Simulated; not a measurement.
# Se4Ag2Cr2, HSE06: a self-consistent calculation at fixed positions

Program: an electronic-structure code (development build), plane waves with its own PAW datasets. The cell is a crystal's, with a point defect. It was generated, and needn't be a real material. It carries a charge of -1 e.

## Input

Lengths are in Å, energies in eV and positions fractional. Keys for the starting density, mixing and convergence are left out.

```yaml
crystal:
  lattice:
    - [5.390223, 3.288918, -0.136699]
    - [-1.784685, 3.268036, -0.021577]
    - [-1.900038, 0.975422, 7.460587]
  atoms:
    - { symbol: Se, position: [0.077973, 0.765754, 0.472278] }
    - { symbol: Ag, position: [0.593835, 0.251766, 0.46556] }
    - { symbol: Cr, position: [0.013005, 0.008674, 0.019399] }
    - { symbol: Cr, position: [0.493024, 0.496318, 0.013122] }
    - { symbol: Se, position: [0.137367, 0.598594, 0.837252] }
    - { symbol: Ag, position: [0.634637, 0.08413, 0.820712] }
    - { symbol: Se, position: [0.367473, 0.890814, 0.204477] }
    - { symbol: Se, position: [0.864316, 0.384069, 0.220456] }
kpoints:
  mp_grid: { grid: [2, 3, 2], shift: [0, 0, 0] }
magnetization:
  spin_polarized: false
scf:
  occupations: { method: fermi_dirac, width: 0.0469 }
hamiltonian:
  pseudopotentials: { kind: paw }
  xc: hse06
total_charge: -1
basis:
  ecutwfc: 420
```

## Result

The hybrid ran on the mesh above. Its free energy and density were then corrected to a 3×5×3 mesh, by adding the change that a PBE run showed between the two meshes.

- Free energy: -43806.7269 eV per cell, -5475.8409 eV per atom (its zero depends on the PAW datasets)
- Valence electrons: 131
- k-points at the start of the run: 8
- Spin: not polarised

Electrons near each atom are the smooth valence density's integral over a sphere (radii in Å: Se 1.40, Ag 1.40, Cr 1.40). The spheres may overlap, only waves up to 11 Å⁻¹ are summed, and the values aren't ionic charges.

| Atom | Electrons |
|---|---|
| Se 1 | 14.82 |
| Ag 2 | 17.96 |
| Cr 3 | 13.34 |
| Cr 4 | 13.36 |
| Se 5 | 15.16 |
| Ag 6 | 18.19 |
| Se 7 | 15.18 |
| Se 8 | 15.10 |

Long-wave Fourier components of the smooth valence density, as the integral over the cell of the density times exp(-iG·r), in electrons:

| h k l | d, Å | Re | Im |
|---|---|---|---|
| 0 0 1 | 7.443 | 16.2 | -9.26 |
| 1 0 0 | 6.206 | -3.64 | 3.14 |
| 1 0 -1 | 5.253 | 1.23 | -3.33 |
| 1 0 1 | 4.394 | -0.78 | -6.49 |
| 0 0 2 | 3.722 | 9.08 | 16.9 |
| 0 1 0 | 3.617 | 3.78 | -3.57 |
| 0 1 1 | 3.600 | -1.09 | 4.48 |
| 1 0 -2 | 3.479 | 4.17 | -2.00 |
| 1 1 0 | 3.252 | 29.2 | 21.3 |
| 1 1 1 | 3.115 | -34.8 | -21.4 |
| 1 -1 -1 | 3.113 | 26.9 | 21.6 |
| 2 0 0 | 3.103 | 24.1 | -23.6 |
| 2 0 -1 | 3.066 | -32.1 | 18.2 |
| 1 -1 0 | 3.012 | -36.6 | -17.1 |

This state isn't known to be the ground state. Spin polarisation was switched off, and a magnetic state may lie much lower.
